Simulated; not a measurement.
# Cu3Mn2, PBE: a self-consistent calculation at fixed positions

Program: an electronic-structure code (development build), plane waves with its own PAW datasets. The cell is a known structure type with other elements put in, then strained and with its atoms displaced. It was generated, and needn't be a real material.

## Input

Lengths are in Å, energies in eV and positions fractional. Keys for the starting density, mixing and convergence are left out.

```yaml
crystal:
  lattice:
    - [0.01259, 3.167802, -0.006482]
    - [3.160898, 0.01259, 0.002082]
    - [1.582115, 1.604606, -6.924524]
  atoms:
    - { symbol: Cu, position: [0.159838, 0.228497, 0.638123] }
    - { symbol: Cu, position: [0.725686, 0.85322, 0.37564] }
    - { symbol: Cu, position: [0.925892, 0.007062, 0.004519] }
    - { symbol: Mn, position: [0.47924, 0.358737, 0.18752] }
    - { symbol: Mn, position: [0.582073, 0.647205, 0.791076] }
kpoints:
  mp_grid: { grid: [6, 6, 3], shift: [0.0, 0.0, 0.0] }
magnetization:
  spin_polarized: false
scf:
  occupations: { method: fermi_dirac }
  lower_state_search: "off"
hamiltonian:
  pseudopotentials: { kind: paw }
  xc: pbe
basis:
  ecutwfc: 420
```

## Result

- Free energy: -27668.7460 eV per cell, -5533.7492 eV per atom (its zero depends on the PAW datasets)
- Energy extrapolated to zero smearing: -27668.5633 eV per cell
- Valence electrons: 87
- k-points at the start of the run: 56
- Spin: not polarised

Electrons near each atom are the smooth valence density's integral over a sphere (radii in Å: Cu 1.40, Mn 1.40). The spheres may overlap, only waves up to 11 Å⁻¹ are summed, and the values aren't ionic charges.

| Atom | Electrons |
|---|---|
| Cu 1 | 18.61 |
| Cu 2 | 18.63 |
| Cu 3 | 18.83 |
| Mn 4 | 14.66 |
| Mn 5 | 14.42 |

Long-wave Fourier components of the smooth valence density, as its integral over the cell times exp(-iG·r), in electrons:

| h k l | d, Å | Re | Im |
|---|---|---|---|
| 0 0 1 | 6.922 | 2.46 | 1.15 |
| 0 0 2 | 3.461 | -4.78 | -3.10 |
| 1 0 1 | 3.091 | 16.9 | 13.2 |
| 1 0 0 | 3.085 | -0.87 | 12.6 |
| 0 1 0 | 3.082 | 12.6 | -3.29 |
| 0 1 1 | 3.081 | 6.58 | -5.71 |
| 1 0 2 | 2.617 | -2.87 | -2.51 |
| 0 1 -1 | 2.609 | -1.01 | 4.30 |
| 1 0 -1 | 2.607 | -9.58 | -2.66 |
| 0 1 2 | 2.606 | -10.6 | 7.33 |
| 0 0 3 | 2.307 | 18.3 | -6.48 |
| 1 1 1 | 2.246 | 51.9 | 3.76 |
| 1 -1 0 | 2.229 | 43.9 | 17.5 |
| 1 1 2 | 2.138 | 4.17 | 3.66 |

This state isn't known to be the ground state.
